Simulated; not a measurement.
# SrFeO2, PBE0: a self-consistent calculation at fixed positions

Program: an electronic-structure code (development build), plane waves with its own PAW datasets. The cell is strained, with displaced atoms. It was generated, and needn't be a real material.

## Input

Lengths are in Å, energies in eV and positions fractional. Keys for the starting density, mixing and convergence are left out.

```yaml
crystal:
  lattice:
    - [3.916795, -0.020993, 0.024218]
    - [-0.020993, 3.920865, -0.007009]
    - [0.021085, -0.006102, 3.403666]
  atoms:
    - { symbol: Sr, position: [0.505522, 0.542577, 0.413203] }
    - { symbol: Fe, position: [0.011603, 0.996017, 0.99852], spin: 4.0 }
    - { symbol: O, position: [0.536635, 0.961398, 0.040651] }
    - { symbol: O, position: [0.009836, 0.506053, 0.93234] }
kpoints:
  mp_grid: { grid: [5, 5, 5], shift: [0, 0, 0] }
magnetization:
  spin_polarized: true
scf:
  occupations: { method: fermi_dirac }
hamiltonian:
  pseudopotentials: { kind: paw }
  xc: pbe0
basis:
  ecutwfc: 420
```

## Result

- Free energy: -9163.2191 eV per cell, -2290.8048 eV per atom (its zero depends on the PAW datasets)
- Energy extrapolated to zero smearing: -9163.2191 eV per cell
- Valence electrons: 38
- k-points at the start of the run: 63
- Spin: collinear
- Total spin moment of the cell: about 4.0 μB

Electrons near each atom are the smooth valence density's integral over a sphere (radii in Å: Sr 1.40, Fe 1.40, O 0.95). The spheres may overlap, only waves up to 11 Å⁻¹ are summed, and the values aren't ionic charges. The spin moments are the program's own, from other spheres that don't overlap.

| Atom | Electrons | Spin moment, μB |
|---|---|---|
| Sr 1 | 8.35 | 0.00 |
| Fe 2 | 15.93 | 3.31 |
| O 3 | 5.84 | 0.14 |
| O 4 | 5.77 | 0.15 |

Long-wave Fourier components of the smooth valence density, as its integral over the cell times exp(-iG·r), in electrons:

| h k l | d, Å | Re | Im |
|---|---|---|---|
| 0 1 0 | 3.921 | 6.67 | 3.39 |
| 1 0 0 | 3.916 | 6.72 | 0.17 |
| 0 0 1 | 3.404 | 16.6 | -1.90 |
| 1 -1 0 | 2.786 | 6.74 | 2.01 |
| 1 1 0 | 2.756 | 6.20 | -1.35 |
| 1 0 1 | 2.585 | 13.8 | 4.58 |
| 0 1 -1 | 2.575 | 12.8 | 1.22 |
| 0 1 1 | 2.566 | 14.2 | -0.21 |
| 1 0 -1 | 2.553 | 12.8 | -4.89 |
| 1 -1 1 | 2.168 | 1.32 | -1.79 |
| 1 1 1 | 2.148 | -0.15 | -1.27 |
| 1 -1 -1 | 2.144 | 0.02 | 2.05 |
| 1 1 -1 | 2.135 | 1.00 | 2.26 |
| 0 2 0 | 1.960 | 15.9 | 0.49 |

This state isn't known to be the ground state. A hybrid can settle in a wrong state on a partly filled d or f shell, so these values are doubtful.
